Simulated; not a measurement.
# Ag4P4, a composed functional: a self-consistent calculation at fixed positions

Program: an electronic-structure code (development build), plane waves with its own PAW datasets. The cell is a known structure type with other elements put in, then strained and with its atoms displaced. It was generated, and needn't be a real material.

## Input

Lengths are in Å, energies in eV and positions fractional. Keys for the starting density, mixing and convergence are left out.

```yaml
crystal:
  lattice:
    - [6.314119, -0.079887, -0.088971]
    - [-0.071028, 5.449673, 0.12049]
    - [-0.047719, 0.072684, 3.395314]
  atoms:
    - { symbol: Ag, position: [0.188244, 0.957912, 0.213127] }
    - { symbol: Ag, position: [0.809181, 0.978668, 0.773728] }
    - { symbol: Ag, position: [0.699988, 0.494912, 0.774913] }
    - { symbol: Ag, position: [0.299357, 0.474559, 0.298796] }
    - { symbol: P, position: [0.582752, 0.216162, 0.283595] }
    - { symbol: P, position: [0.394333, 0.830217, 0.734884] }
    - { symbol: P, position: [0.07117, 0.262224, 0.771407] }
    - { symbol: P, position: [0.930509, 0.673953, 0.289021] }
kpoints:
  mp_grid: { grid: [2, 2, 4], shift: [0, 0, 0] }
magnetization:
  spin_polarized: false
scf:
  occupations: { method: fermi_dirac }
hamiltonian:
  pseudopotentials: { kind: paw }
  xc: { preset: r2scan0, exx: 0.06 }
basis:
  ecutwfc: 500
```

## Result

The hybrid ran on the mesh above. Its free energy and density were then corrected to a 3×4×5 mesh, by adding the change that an r2SCAN run showed between the two meshes.

- Free energy: -33444.0240 eV per cell, -4180.5030 eV per atom (its zero depends on the PAW datasets)
- Valence electrons: 96
- k-points at the start of the run: 12
- Spin: not polarised

Electrons near each atom are the smooth valence density's integral over a sphere (radii in Å: Ag 1.40, P 1.39). The spheres may overlap, only waves up to 11 Å⁻¹ are summed, and the values aren't ionic charges.

| Atom | Electrons |
|---|---|
| Ag 1 | 18.90 |
| Ag 2 | 18.56 |
| Ag 3 | 18.57 |
| Ag 4 | 18.51 |
| P 5 | 4.83 |
| P 6 | 4.87 |
| P 7 | 4.92 |
| P 8 | 4.97 |

Long-wave Fourier components of the smooth valence density, as its integral over the cell times exp(-iG·r), in electrons:

| h k l | d, Å | Re | Im |
|---|---|---|---|
| 1 0 0 | 6.311 | 2.77 | -0.41 |
| 0 1 0 | 5.445 | 0.05 | 2.59 |
| 1 -1 0 | 4.174 | 16.5 | -4.01 |
| 1 1 0 | 4.073 | 17.5 | 2.59 |
| 0 0 1 | 3.392 | 2.25 | 0.80 |
| 2 0 0 | 3.155 | -36.1 | -0.15 |
| 1 0 -1 | 3.022 | 45.6 | 4.36 |
| 1 0 1 | 2.954 | -39.8 | 4.01 |
| 0 1 1 | 2.936 | 6.44 | 2.19 |
| 0 1 -1 | 2.825 | 6.11 | 0.18 |
| 2 -1 0 | 2.760 | 4.70 | 2.10 |
| 0 2 0 | 2.722 | 39.9 | 13.1 |
| 2 1 0 | 2.701 | -0.22 | -1.83 |
| 1 -1 -1 | 2.701 | 4.84 | -7.90 |

This state isn't known to be the ground state.
